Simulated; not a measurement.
# Zr5Al2Fe, BLYP: a self-consistent calculation at fixed positions

Program: an electronic-structure code (development build), plane waves with its own PAW datasets. The cell is a crystal's, with a point defect. It was generated, and needn't be a real material.

## Input

Lengths are in Å, energies in eV and positions fractional. Keys for the starting density, mixing and convergence are left out.

```yaml
crystal:
  lattice:
    - [8.205866, -0.278593, -0.074297]
    - [-4.344202, 6.915481, -0.150487]
    - [-0.03152, -0.091918, 3.239421]
  atoms:
    - { symbol: Zr, position: [0.25474, 0.993304, 0.512273] }
    - { symbol: Zr, position: [0.00351, 0.254887, 0.487874] }
    - { symbol: Al, position: [0.325904, 0.662825, 0.506254] }
    - { symbol: Al, position: [0.670525, 0.325355, 0.494444] }
    - { symbol: Fe, position: [0.005924, 0.014567, 0.993417], spin: 4.0 }
    - { symbol: Zr, position: [0.604013, 0.00212, 0.994617] }
    - { symbol: Zr, position: [0.399212, 0.397882, 0.005566] }
    - { symbol: Zr, position: [0.00705, 0.612906, 0.016017] }
kpoints:
  mp_grid: { grid: [3, 3, 6], shift: [0.5, 0.0, 0.0] }
magnetization:
  spin_polarized: true
scf:
  occupations: { method: fermi_dirac }
hamiltonian:
  pseudopotentials: { kind: paw }
  xc: blyp
basis:
  ecutwfc: 420
```

## Result

- Free energy: -26552.0346 eV per cell, -3319.0043 eV per atom (its zero depends on the PAW datasets)
- Energy extrapolated to zero smearing: -26551.8876 eV per cell
- Valence electrons: 82
- k-points at the start of the run: 28
- Spin: collinear
- Total spin moment of the cell: about 0.6 μB

Electrons near each atom are the smooth valence density's integral over a sphere (radii in Å: Zr 1.40, Al 1.40, Fe 1.40). The spheres may overlap, only waves up to 11 Å⁻¹ are summed, and the values aren't ionic charges. The spin moments are the program's own, from other spheres that don't overlap.

| Atom | Electrons | Spin moment, μB |
|---|---|---|
| Zr 1 | 10.16 | -0.06 |
| Zr 2 | 10.21 | -0.09 |
| Al 3 | 2.24 | 0.00 |
| Al 4 | 2.22 | 0.00 |
| Fe 5 | 15.69 | 1.02 |
| Zr 6 | 10.06 | -0.02 |
| Zr 7 | 9.96 | -0.04 |
| Zr 8 | 10.07 | -0.01 |

Long-wave Fourier components of the smooth valence density, as its integral over the cell times exp(-iG·r), in electrons:

| h k l | d, Å | Re | Im |
|---|---|---|---|
| 1 -1 0 | 7.232 | 5.47 | 0.62 |
| 1 0 0 | 6.795 | 16.6 | -11.4 |
| 0 1 0 | 6.756 | 16.9 | -10.9 |
| 2 -1 0 | 4.095 | -2.67 | -7.97 |
| 1 -2 0 | 4.069 | -4.34 | 10.8 |
| 1 1 0 | 3.834 | 5.50 | 0.33 |
| 2 -2 0 | 3.616 | 8.47 | 2.34 |
| 2 0 0 | 3.397 | 21.8 | -1.62 |
| 0 2 0 | 3.378 | 20.7 | -1.81 |
| 0 0 1 | 3.235 | 16.5 | -0.14 |
| 0 1 -1 | 2.985 | 3.33 | 2.96 |
| 1 0 -1 | 2.975 | 2.60 | 5.85 |
| 1 -1 1 | 2.966 | 9.30 | 0.98 |
| 1 -1 -1 | 2.941 | 8.52 | -0.12 |

This state isn't known to be the ground state.
